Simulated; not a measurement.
# Ho3Pb2Rh4, PBE: a self-consistent calculation at fixed positions

Program: an electronic-structure code (development build), plane waves with its own PAW datasets. The cell is a crystal's, with a point defect. It was generated, and needn't be a real material.

## Input

Lengths are in Å, energies in eV and positions fractional. Keys for the starting density, mixing and convergence are left out.

```yaml
crystal:
  lattice:
    - [7.855863, 0.130489, 0.047228]
    - [0.130489, 7.80268, -0.071355]
    - [0.022187, -0.033521, 3.541666]
  atoms:
    - { symbol: Ho, position: [0.16671, 0.654512, 0.574437] }
    - { symbol: Ho, position: [0.837527, 0.312449, 0.506349] }
    - { symbol: Ho, position: [0.65791, 0.817054, 0.510505] }
    - { symbol: Pb, position: [0.016882, 0.0104, 0.02587] }
    - { symbol: Pb, position: [0.501452, 0.508253, 0.982079] }
    - { symbol: Rh, position: [0.368185, 0.858541, 0.983177] }
    - { symbol: Rh, position: [0.137507, 0.370929, 0.944855] }
    - { symbol: Rh, position: [0.635609, 0.145956, 0.982939] }
    - { symbol: Rh, position: [0.880029, 0.625859, 0.067991] }
kpoints:
  mp_grid: { grid: [3, 3, 5], shift: [0.5, 0.5, 0.5] }
magnetization:
  spin_polarized: false
scf:
  occupations: { method: fermi_dirac }
  lower_state_search: "off"
hamiltonian:
  pseudopotentials: { kind: paw }
  xc: pbe
basis:
  ecutwfc: 420
```

## Result

- Free energy: -83376.7865 eV per cell, -9264.0874 eV per atom (its zero depends on the PAW datasets)
- Energy extrapolated to zero smearing: -83375.7468 eV per cell
- Valence electrons: 159
- k-points at the start of the run: 23
- Spin: not polarised

Electrons near each atom are the smooth valence density's integral over a sphere (radii in Å: Ho 1.40, Pb 1.40, Rh 1.40). The spheres may overlap, only waves up to 11 Å⁻¹ are summed, and the values aren't ionic charges.

| Atom | Electrons |
|---|---|
| Ho 1 | 19.13 |
| Ho 2 | 19.08 |
| Ho 3 | 19.03 |
| Pb 4 | 12.02 |
| Pb 5 | 12.06 |
| Rh 6 | 16.12 |
| Rh 7 | 16.10 |
| Rh 8 | 16.08 |
| Rh 9 | 16.21 |

Long-wave Fourier components of the smooth valence density, as its integral over the cell times exp(-iG·r), in electrons:

| h k l | d, Å | Re | Im |
|---|---|---|---|
| 1 0 0 | 7.852 | 9.83 | 13.8 |
| 0 1 0 | 7.798 | -12.9 | 15.1 |
| 1 1 0 | 5.628 | -1.33 | -2.59 |
| 1 -1 0 | 5.443 | -31.6 | 19.1 |
| 2 0 0 | 3.926 | -6.90 | -16.0 |
| 0 2 0 | 3.899 | -15.6 | 6.09 |
| 2 1 0 | 3.555 | 2.56 | -8.10 |
| 0 0 1 | 3.541 | 20.4 | 9.62 |
| 1 2 0 | 3.540 | 4.91 | -22.8 |
| 2 -1 0 | 3.461 | 3.74 | -1.86 |
| 1 -2 0 | 3.447 | -3.75 | -4.55 |
| 0 1 -1 | 3.247 | 5.63 | -7.38 |
| 1 0 1 | 3.244 | 3.66 | -16.3 |
| 1 0 -1 | 3.213 | -16.9 | -12.7 |

This state isn't known to be the ground state.
